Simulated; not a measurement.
# NdZn2, HSE06: a self-consistent calculation at fixed positions

Program: an electronic-structure code (development build), plane waves with its own PAW datasets. The cell is a known structure type with other elements put in, at an estimated volume. It was generated, and needn't be a real material.

## Input

Lengths are in Å, energies in eV and positions fractional. Keys for the starting density, mixing and convergence are left out.

```yaml
crystal:
  lattice:
    - [0.0, 3.541133, 0.0]
    - [3.541133, 0.0, 0.0]
    - [1.770566, 1.770566, -4.431264]
  atoms:
    - { symbol: Nd, position: [0.0, 0.0, 0.0] }
    - { symbol: Zn, position: [0.326, 0.326, 0.348] }
    - { symbol: Zn, position: [0.674, 0.674, 0.652] }
kpoints:
  mp_grid: { grid: [3, 3, 3], shift: [0, 0, 0] }
magnetization:
  spin_polarized: false
scf:
  occupations: { method: fermi_dirac }
hamiltonian:
  pseudopotentials: { kind: paw }
  xc: hse06
basis:
  ecutwfc: 420
```

## Result

The hybrid ran on the mesh above. Its free energy and density were then corrected to a 6×6×4 mesh, by adding the change that a PBE run showed between the two meshes.

- Free energy: -13968.1667 eV per cell, -4656.0556 eV per atom (its zero depends on the PAW datasets)
- Valence electrons: 38
- Spin: not polarised

Electrons near each atom are the smooth valence density's integral over a sphere (radii in Å: Nd 1.40, Zn 1.40). The spheres may overlap, only waves up to 11 Å⁻¹ are summed, and the values aren't ionic charges.

| Atom | Electrons |
|---|---|
| Nd 1 | 11.70 |
| Zn 2 | 11.33 |
| Zn 3 | 11.33 |

Long-wave Fourier components of the smooth valence density, as its integral over the cell times exp(-iG·r), in electrons:

| h k l | d, Å | Re | Im |
|---|---|---|---|
| 0 0 1 | 4.431 | -2.00 | 0.00 |
| 0 1 1 | 3.288 | -0.89 | 0.00 |
| 1 0 1 | 3.288 | -0.89 | 0.00 |
| 0 1 0 | 3.288 | -0.89 | 0.00 |
| 1 0 0 | 3.288 | -0.89 | 0.00 |
| 1 1 1 | 2.504 | 20.1 | 0.00 |
| 1 -1 0 | 2.504 | 20.1 | 0.00 |
| 1 0 2 | 2.268 | 18.1 | 0.00 |
| 0 1 2 | 2.268 | 18.1 | 0.00 |
| 0 1 -1 | 2.268 | 18.2 | 0.00 |
| 1 0 -1 | 2.268 | 18.2 | 0.00 |
| 0 0 2 | 2.216 | -0.52 | 0.00 |
| 1 1 2 | 2.180 | -3.84 | 0.00 |
| 1 -1 1 | 2.180 | -3.92 | 0.00 |

A later search on this cell and these settings reached a lower state, so the state above isn't the ground state.
